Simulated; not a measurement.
# Sb3RuHf2, HSE06: a self-consistent calculation at fixed positions

Program: an electronic-structure code (development build), plane waves with its own PAW datasets. The cell is a known structure type with other elements put in, at an estimated volume. It was generated, and needn't be a real material.

## Input

Lengths are in Å, energies in eV and positions fractional. Keys for the starting density, mixing and convergence are left out.

```yaml
crystal:
  lattice:
    - [3.888315, 0.0, 0.0]
    - [0.0, 3.888315, 0.0]
    - [0.0, 0.0, 8.521752]
  atoms:
    - { symbol: Sb, position: [0.5, 0.5, 0.0] }
    - { symbol: Ru, position: [0.0, 0.0, 0.0] }
    - { symbol: Hf, position: [0.0, 0.5, 0.734] }
    - { symbol: Hf, position: [0.5, 0.0, 0.266] }
    - { symbol: Sb, position: [0.0, 0.5, 0.382] }
    - { symbol: Sb, position: [0.5, 0.0, 0.618] }
kpoints:
  mp_grid: { grid: [3, 3, 2], shift: [0, 0, 0] }
magnetization:
  spin_polarized: false
scf:
  occupations: { method: fermi_dirac }
hamiltonian:
  pseudopotentials: { kind: paw }
  xc: hse06
basis:
  ecutwfc: 420
```

## Result

The hybrid ran on the mesh above. Its free energy and density were then corrected to a 5×5×2 mesh, by adding the change that a PBE run showed between the two meshes.

- Free energy: -56791.9865 eV per cell, -9465.3311 eV per atom (its zero depends on the PAW datasets)
- Valence electrons: 113
- k-points at the start of the run: 6
- Spin: not polarised

Electrons near each atom are the smooth valence density's integral over a sphere (radii in Å: Sb 1.40, Ru 1.40, Hf 1.40). The spheres may overlap, only waves up to 11 Å⁻¹ are summed, and the values aren't ionic charges.

| Atom | Electrons |
|---|---|
| Sb 1 | 13.37 |
| Ru 2 | 15.16 |
| Hf 3 | 23.91 |
| Hf 4 | 23.91 |
| Sb 5 | 13.29 |
| Sb 6 | 13.29 |

Long-wave Fourier components of the smooth valence density, as its integral over the cell times exp(-iG·r), in electrons:

| h k l | d, Å | Re | Im |
|---|---|---|---|
| 0 0 1 | 8.522 | 3.44 | 0.00 |
| 0 0 2 | 4.261 | -15.3 | 0.00 |
| 0 1 0 | 3.888 | 1.12 | 0.00 |
| 1 0 0 | 3.888 | 1.12 | 0.00 |
| 0 1 1 | 3.538 | 1.04 | -24.4 |
| 0 1 -1 | 3.538 | 1.04 | 24.4 |
| 1 0 1 | 3.538 | 1.04 | 24.4 |
| 1 0 -1 | 3.538 | 1.04 | -24.4 |
| 0 1 2 | 2.872 | 0.72 | -10.4 |
| 0 1 -2 | 2.872 | 0.72 | 10.4 |
| 1 0 2 | 2.872 | 0.72 | 10.4 |
| 1 0 -2 | 2.872 | 0.72 | -10.4 |
| 0 0 3 | 2.841 | 37.9 | 0.00 |
| 1 1 0 | 2.749 | -31.8 | 0.00 |

This state isn't known to be the ground state.
